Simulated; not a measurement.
# Np2Ir4, a composed functional: a self-consistent calculation at fixed positions

Program: an electronic-structure code (development build), plane waves with its own PAW datasets. The cell matches entry 1523574 of the Crystallography Open Database, at 1.047 times its volume per atom.

## Input

Lengths are in Å, energies in eV and positions fractional. Keys for the starting density, mixing and convergence are left out.

```yaml
crystal:
  lattice:
    - [0.0, 3.79958618, 3.79958618]
    - [3.79958618, 0.0, 3.79958618]
    - [3.79958618, 3.79958618, 0.0]
  atoms:
    - { symbol: Np, position: [0.0, 0.0, 0.0], spin: 3.0 }
    - { symbol: Np, position: [0.25, 0.25, 0.25], spin: 3.0 }
    - { symbol: Ir, position: [0.625, 0.625, 0.625], spin: 1.0 }
    - { symbol: Ir, position: [0.125, 0.625, 0.625], spin: 1.0 }
    - { symbol: Ir, position: [0.625, 0.625, 0.125], spin: 1.0 }
    - { symbol: Ir, position: [0.625, 0.125, 0.625], spin: 1.0 }
kpoints:
  mp_grid: { grid: [3, 3, 3], shift: [0, 0, 0] }
magnetization:
  spin_polarized: true
scf:
  occupations: { method: fermi_dirac }
hamiltonian:
  pseudopotentials: { kind: paw }
  xc:
    exchange: pbe
    correlation: pbe
    exx: { coeff: 0.171, omega: 0.301 }
basis:
  ecutwfc: 420
```

## Result

The hybrid ran on the mesh above. Its free energy and density were then corrected to a 4×4×4 mesh, by adding the change that a PBE run showed between the two meshes.

- Free energy: -76876.7116 eV per cell, -12812.7853 eV per atom (its zero depends on the PAW datasets)
- Valence electrons: 98
- Spin: collinear
- Total spin moment of the cell: about 7.4 μB

Electrons near each atom are the smooth valence density's integral over a sphere (radii in Å: Np 1.40, Ir 1.40). The spheres may overlap, only waves up to 11 Å⁻¹ are summed, and the values aren't ionic charges. The spin moments are the program's own, from other spheres that don't overlap.

| Atom | Electrons | Spin moment, μB |
|---|---|---|
| Np 1 | 12.13 | 3.69 |
| Np 2 | 12.13 | 3.69 |
| Ir 3 | 16.16 | -0.27 |
| Ir 4 | 16.16 | -0.27 |
| Ir 5 | 16.16 | -0.27 |
| Ir 6 | 16.16 | -0.27 |

Long-wave Fourier components of the smooth valence density, as the integral over the cell of the density times exp(-iG·r), in electrons:

| h k l | d, Å | Re | Im |
|---|---|---|---|
| 0 1 0 | 4.387 | -8.70 | 8.70 |
| 1 0 0 | 4.387 | -8.70 | 8.70 |
| 1 1 1 | 4.387 | -8.70 | -8.70 |
| 0 0 1 | 4.387 | -8.70 | 8.70 |
| 1 2 1 | 2.687 | 10.8 | 0.00 |
| 1 -1 0 | 2.687 | 10.8 | 0.00 |
| 2 1 1 | 2.687 | 10.8 | 0.00 |
| 0 1 -1 | 2.687 | 10.8 | 0.00 |
| 1 0 -1 | 2.687 | 10.8 | 0.00 |
| 1 1 2 | 2.687 | 10.8 | 0.00 |
| 1 2 0 | 2.291 | 14.2 | 14.2 |
| 2 1 0 | 2.291 | 14.2 | 14.2 |
| 0 2 1 | 2.291 | 14.2 | 14.2 |
| 1 1 -1 | 2.291 | 14.2 | -14.2 |

This state isn't known to be the ground state. The atoms' spin moments are those before the correction to the finer mesh. An open f shell has many self-consistent states, and a run often ends in a higher one.
